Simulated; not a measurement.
# NaZn2Sb2, PBEsol: a self-consistent calculation at fixed positions

Program: an electronic-structure code (development build), plane waves with its own PAW datasets. The cell is a crystal's, with a point defect. It was generated, and needn't be a real material.

## Input

Lengths are in Å, energies in eV and positions fractional. Keys for the starting density, mixing and convergence are left out.

```yaml
crystal:
  lattice:
    - [4.051632, -0.008625, -0.033848]
    - [-2.033285, 3.467483, 0.037204]
    - [-0.078282, 0.05416, 9.429424]
  atoms:
    - { symbol: Na, position: [0.975178, 0.983411, 0.495756] }
    - { symbol: Zn, position: [0.334083, 0.689843, 0.752171] }
    - { symbol: Zn, position: [0.659277, 0.350129, 0.250583] }
    - { symbol: Sb, position: [0.33303, 0.649337, 0.239659] }
    - { symbol: Sb, position: [0.718557, 0.309452, 0.750445] }
kpoints:
  mp_grid: { grid: [5, 5, 2], shift: [0.5, 0.0, 0.0] }
magnetization:
  spin_polarized: false
scf:
  occupations: { method: fermi_dirac }
  lower_state_search: "off"
hamiltonian:
  pseudopotentials: { kind: paw }
  xc: pbesol
basis:
  ecutwfc: 420
```

## Result

- Free energy: -20851.1833 eV per cell, -4170.2367 eV per atom (its zero depends on the PAW datasets)
- Energy extrapolated to zero smearing: -20851.1366 eV per cell
- Valence electrons: 63
- k-points at the start of the run: 26
- Spin: not polarised

Electrons near each atom are the smooth valence density's integral over a sphere (radii in Å: Na 1.40, Zn 1.40, Sb 1.40). The spheres may overlap, only waves up to 11 Å⁻¹ are summed, and the values aren't ionic charges.

| Atom | Electrons |
|---|---|
| Na 1 | 8.26 |
| Zn 2 | 11.99 |
| Zn 3 | 11.86 |
| Sb 4 | 13.50 |
| Sb 5 | 13.62 |

Long-wave Fourier components of the smooth valence density, as its integral over the cell times exp(-iG·r), in electrons:

| h k l | d, Å | Re | Im |
|---|---|---|---|
| 0 0 1 | 9.428 | -7.48 | -0.19 |
| 0 0 2 | 4.714 | -36.2 | -0.70 |
| 1 -1 0 | 3.503 | -14.4 | 2.79 |
| 1 0 0 | 3.491 | -9.45 | 2.03 |
| 0 1 0 | 3.463 | -11.2 | 0.59 |
| 1 -1 -1 | 3.306 | -5.93 | 6.99 |
| 1 0 -1 | 3.283 | -4.53 | -4.75 |
| 1 0 1 | 3.264 | -9.64 | 1.31 |
| 0 1 1 | 3.263 | -5.91 | 3.81 |
| 1 -1 1 | 3.262 | -8.40 | -6.33 |
| 0 1 -1 | 3.239 | -8.38 | -4.00 |
| 0 0 3 | 3.143 | -8.70 | -0.70 |
| 1 -1 -2 | 2.839 | 24.1 | -2.18 |
| 1 0 -2 | 2.817 | 21.5 | -0.56 |

This state isn't known to be the ground state.
